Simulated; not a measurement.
# SCs, PBE: a self-consistent calculation at fixed positions

Program: an electronic-structure code (development build), plane waves with its own PAW datasets. The cell is a known structure type with other elements put in, then strained and with its atoms displaced. It was generated, and needn't be a real material.

## Input

Lengths are in Å, energies in eV and positions fractional. Keys for the starting density, mixing and convergence are left out.

```yaml
crystal:
  lattice:
    - [0.025891, 3.342288, 3.332555]
    - [3.224982, 0.069668, 3.288778]
    - [3.254341, 3.32787, 0.040309]
  atoms:
    - { symbol: S, position: [0.497211, 0.503005, 0.507739] }
    - { symbol: Cs, position: [0.998228, 0.001126, 0.004878] }
kpoints:
  mp_grid: { grid: [5, 5, 5], shift: [0.5, 0.5, 0.5] }
magnetization:
  spin_polarized: false
scf:
  occupations: { method: fermi_dirac }
  lower_state_search: "off"
hamiltonian:
  pseudopotentials: { kind: paw }
  xc: pbe
basis:
  ecutwfc: 420
```

## Result

- Free energy: -6573.3678 eV per cell, -3286.6839 eV per atom (its zero depends on the PAW datasets)
- Energy extrapolated to zero smearing: -6573.2877 eV per cell
- Valence electrons: 15
- k-points at the start of the run: 63
- Spin: not polarised

Electrons near each atom are the smooth valence density's integral over a sphere (radii in Å: S 1.32, Cs 1.40). The spheres may overlap, only waves up to 11 Å⁻¹ are summed, and the values aren't ionic charges.

| Atom | Electrons |
|---|---|
| S 1 | 5.10 |
| Cs 2 | 6.70 |

Long-wave Fourier components of the smooth valence density, as its integral over the cell times exp(-iG·r), in electrons:

| h k l | d, Å | Re | Im |
|---|---|---|---|
| 1 1 1 | 3.830 | 0.74 | 0.07 |
| 1 0 0 | 3.789 | 0.72 | -0.02 |
| 0 0 1 | 3.769 | 0.72 | 0.04 |
| 0 1 0 | 3.724 | 0.70 | 0.04 |
| 1 0 1 | 3.299 | 6.65 | -0.17 |
| 1 1 0 | 3.290 | 6.62 | 0.01 |
| 0 1 1 | 3.226 | 6.44 | -0.33 |
| 2 1 1 | 2.360 | 2.94 | -0.07 |
| 1 1 2 | 2.326 | 2.81 | -0.22 |
| 1 0 -1 | 2.305 | 2.72 | 0.15 |
| 1 2 1 | 2.302 | 2.71 | -0.14 |
| 0 1 -1 | 2.300 | 2.68 | 0.07 |
| 1 -1 0 | 2.287 | 2.64 | 0.07 |
| 2 1 2 | 2.008 | -0.12 | 0.03 |

This state isn't known to be the ground state.
